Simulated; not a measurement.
# Li2F2, PBE: a self-consistent calculation at fixed positions

Program: an electronic-structure code (development build), plane waves with its own PAW datasets. The cell is strained, with displaced atoms. It was generated, and needn't be a real material.

## Input

Lengths are in Å, energies in eV and positions fractional. Keys for the starting density, mixing and convergence are left out.

```yaml
crystal:
  lattice:
    - [-1.973386, -0.024956, 2.034481]
    - [1.96508, 0.038367, 2.026176]
    - [0.063324, 3.99528, 0.013411]
  atoms:
    - { symbol: Li, position: [0.021303, 0.062648, 0.003829] }
    - { symbol: Li, position: [0.505543, 0.548106, 0.463644] }
    - { symbol: F, position: [0.945413, 0.96757, 0.488576] }
    - { symbol: F, position: [0.418789, 0.379255, 0.030494] }
kpoints:
  mp_grid: { grid: [6, 6, 5], shift: [0.0, 0.5, 0.5] }
magnetization:
  spin_polarized: false
scf:
  occupations: { method: fermi_dirac }
  lower_state_search: "off"
hamiltonian:
  pseudopotentials: { kind: paw }
  xc: pbe
basis:
  ecutwfc: 420
```

## Result

- Free energy: -2031.3891 eV per cell, -507.8473 eV per atom (its zero depends on the PAW datasets)
- Energy extrapolated to zero smearing: -2031.3891 eV per cell
- Valence electrons: 20
- k-points at the start of the run: 90
- Spin: not polarised

Electrons near each atom are the smooth valence density's integral over a sphere (radii in Å: Li 1.40, F 0.96). The spheres may overlap, only waves up to 11 Å⁻¹ are summed, and the values aren't ionic charges.

| Atom | Electrons |
|---|---|
| Li 1 | 5.66 |
| Li 2 | 4.25 |
| F 3 | 6.77 |
| F 4 | 6.83 |

Long-wave Fourier components of the smooth valence density, as its integral over the cell times exp(-iG·r), in electrons:

| h k l | d, Å | Re | Im |
|---|---|---|---|
| 0 0 1 | 3.994 | -0.03 | -2.18 |
| 1 0 0 | 2.833 | 0.35 | -1.01 |
| 0 1 0 | 2.821 | 1.31 | -2.79 |
| 0 1 1 | 2.334 | -5.31 | -4.62 |
| 1 0 -1 | 2.331 | -4.85 | -4.92 |
| 1 0 1 | 2.291 | -5.38 | -3.27 |
| 0 1 -1 | 2.275 | -4.27 | -5.80 |
| 1 1 0 | 2.030 | 7.42 | 4.77 |
| 0 0 2 | 1.997 | 10.6 | -0.34 |
| 1 -1 0 | 1.968 | 10.6 | 0.36 |
| 1 1 1 | 1.815 | -1.42 | 0.49 |
| 1 1 -1 | 1.805 | -2.73 | 1.99 |
| 1 -1 -1 | 1.788 | -0.02 | -0.07 |
| 1 -1 1 | 1.744 | -0.09 | -2.50 |

This state isn't known to be the ground state.
